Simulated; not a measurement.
# Fe2Cl4, PBE: a self-consistent calculation at fixed positions

Program: an electronic-structure code (development build), plane waves with its own PAW datasets. The cell is a known structure type with other elements put in, at an estimated volume. It was generated, and needn't be a real material.

## Input

Lengths are in Å, energies in eV and positions fractional. Keys for the starting density, mixing and convergence are left out.

```yaml
crystal:
  lattice:
    - [1.757464, 3.044018, 0.0]
    - [-1.757463, 1.014676, 5.730816]
    - [3.514927, -2.029342, 5.730816]
  atoms:
    - { symbol: Fe, position: [0.0, 0.0, 0.0], spin: 4.0 }
    - { symbol: Fe, position: [0.5, 0.5, 0.5], spin: 4.0 }
    - { symbol: Cl, position: [0.0, 0.5, 0.25] }
    - { symbol: Cl, position: [0.5, 0.0, 0.75] }
    - { symbol: Cl, position: [0.0, 0.5, 0.75] }
    - { symbol: Cl, position: [0.5, 0.0, 0.25] }
kpoints:
  mp_grid: { grid: [5, 4, 3], shift: [0.5, 0.5, 0.5] }
magnetization:
  spin_polarized: true
scf:
  occupations: { method: fermi_dirac }
hamiltonian:
  pseudopotentials: { kind: paw }
  xc: pbe
basis:
  ecutwfc: 420
```

## Result

- Free energy: -13283.1864 eV per cell, -2213.8644 eV per atom (its zero depends on the PAW datasets)
- Energy extrapolated to zero smearing: -13283.1086 eV per cell
- Valence electrons: 60
- k-points at the start of the run: 18
- Spin: collinear
- Total spin moment of the cell: about 8.0 μB

Electrons near each atom are the smooth valence density's integral over a sphere (radii in Å: Fe 1.40, Cl 1.28). The spheres may overlap, only waves up to 11 Å⁻¹ are summed, and the values aren't ionic charges. The spin moments are the program's own, from other spheres that don't overlap.

| Atom | Electrons | Spin moment, μB |
|---|---|---|
| Fe 1 | 15.13 | 3.49 |
| Fe 2 | 15.13 | 3.49 |
| Cl 3 | 6.25 | 0.16 |
| Cl 4 | 6.25 | 0.16 |
| Cl 5 | 6.25 | 0.16 |
| Cl 6 | 6.25 | 0.16 |

Long-wave Fourier components of the smooth valence density, as its integral over the cell times exp(-iG·r), in electrons:

| h k l | d, Å | Re | Im |
|---|---|---|---|
| 0 1 1 | 5.731 | 28.4 | 0.00 |
| 1 0 1 | 2.997 | 22.5 | 0.00 |
| 1 0 -1 | 2.997 | 22.5 | 0.00 |
| 0 1 -1 | 2.997 | 22.5 | 0.00 |
| 1 -1 0 | 2.869 | 8.94 | 0.00 |
| 1 1 0 | 2.869 | 8.94 | 0.00 |
| 0 0 2 | 2.869 | 8.94 | 0.00 |
| 0 2 2 | 2.865 | 9.01 | 0.00 |
| 1 1 2 | 2.484 | 30.2 | 0.00 |
| 1 -1 -2 | 2.484 | 30.2 | 0.00 |
| 0 2 0 | 2.484 | 30.2 | 0.00 |
| 1 -2 -1 | 2.279 | 18.7 | 0.00 |
| 1 2 1 | 2.279 | 18.7 | 0.00 |
| 0 1 3 | 2.279 | 18.7 | 0.00 |

This state isn't known to be the ground state.
